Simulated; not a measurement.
# Ho6Ag3, a composed functional: a self-consistent calculation at fixed positions

Program: an electronic-structure code (development build), plane waves with its own PAW datasets. The cell is a known structure type with other elements put in, then strained and with its atoms displaced. It was generated, and needn't be a real material.

## Input

Lengths are in Å, energies in eV and positions fractional. Keys for the starting density, mixing and convergence are left out.

```yaml
crystal:
  lattice:
    - [7.255445, 0.021843, -0.031062]
    - [-3.608806, 6.24227, 0.010858]
    - [-0.018351, -0.003188, 4.282074]
  atoms:
    - { symbol: Ho, position: [0.581515, 0.005291, 0.997258] }
    - { symbol: Ho, position: [0.416951, 0.411398, 0.009098] }
    - { symbol: Ho, position: [0.991287, 0.58143, 0.023627] }
    - { symbol: Ag, position: [0.333815, 0.661086, 0.494934] }
    - { symbol: Ag, position: [0.666034, 0.321773, 0.508157] }
    - { symbol: Ag, position: [0.0012, 0.998868, 0.990852] }
    - { symbol: Ho, position: [0.241342, 0.010334, 0.482162] }
    - { symbol: Ho, position: [0.759542, 0.758944, 0.493194] }
    - { symbol: Ho, position: [0.991748, 0.238608, 0.512719] }
kpoints:
  mp_grid: { grid: [3, 3, 4], shift: [0.5, 0.0, 0.0] }
magnetization:
  spin_polarized: false
scf:
  occupations: { method: fermi_dirac }
hamiltonian:
  pseudopotentials: { kind: paw }
  xc: { exchange: r2scan, correlation: pbesol }
basis:
  ecutwfc: 500
```

## Result

- Free energy: -90870.7257 eV per cell, -10096.7473 eV per atom (its zero depends on the PAW datasets)
- Energy extrapolated to zero smearing: -90869.7172 eV per cell
- Valence electrons: 183
- k-points at the start of the run: 19
- Spin: not polarised

Electrons near each atom are the smooth valence density's integral over a sphere (radii in Å: Ho 1.40, Ag 1.40). The spheres may overlap, only waves up to 11 Å⁻¹ are summed, and the values aren't ionic charges.

| Atom | Electrons |
|---|---|
| Ho 1 | 19.01 |
| Ho 2 | 19.01 |
| Ho 3 | 19.01 |
| Ag 4 | 18.34 |
| Ag 5 | 18.43 |
| Ag 6 | 18.60 |
| Ho 7 | 19.27 |
| Ho 8 | 19.24 |
| Ho 9 | 19.27 |

Long-wave Fourier components of the smooth valence density, as its integral over the cell times exp(-iG·r), in electrons:

| h k l | d, Å | Re | Im |
|---|---|---|---|
| 1 0 0 | 6.292 | 6.86 | 1.68 |
| 1 -1 0 | 6.259 | 7.16 | -1.31 |
| 0 1 0 | 6.253 | 8.12 | -3.31 |
| 0 0 1 | 4.282 | -15.6 | -3.17 |
| 2 -1 0 | 3.628 | 10.8 | -2.82 |
| 1 1 0 | 3.624 | 9.93 | 1.06 |
| 1 -2 0 | 3.605 | 11.9 | -3.63 |
| 1 0 -1 | 3.554 | 2.82 | -0.27 |
| 1 -1 -1 | 3.545 | 3.70 | -3.25 |
| 0 1 -1 | 3.535 | -3.25 | -1.42 |
| 0 1 1 | 3.531 | 3.54 | 2.62 |
| 1 0 1 | 3.527 | -2.26 | -0.18 |
| 1 -1 1 | 3.523 | -2.71 | -2.09 |
| 2 0 0 | 3.146 | 14.5 | 3.06 |

This state isn't known to be the ground state.
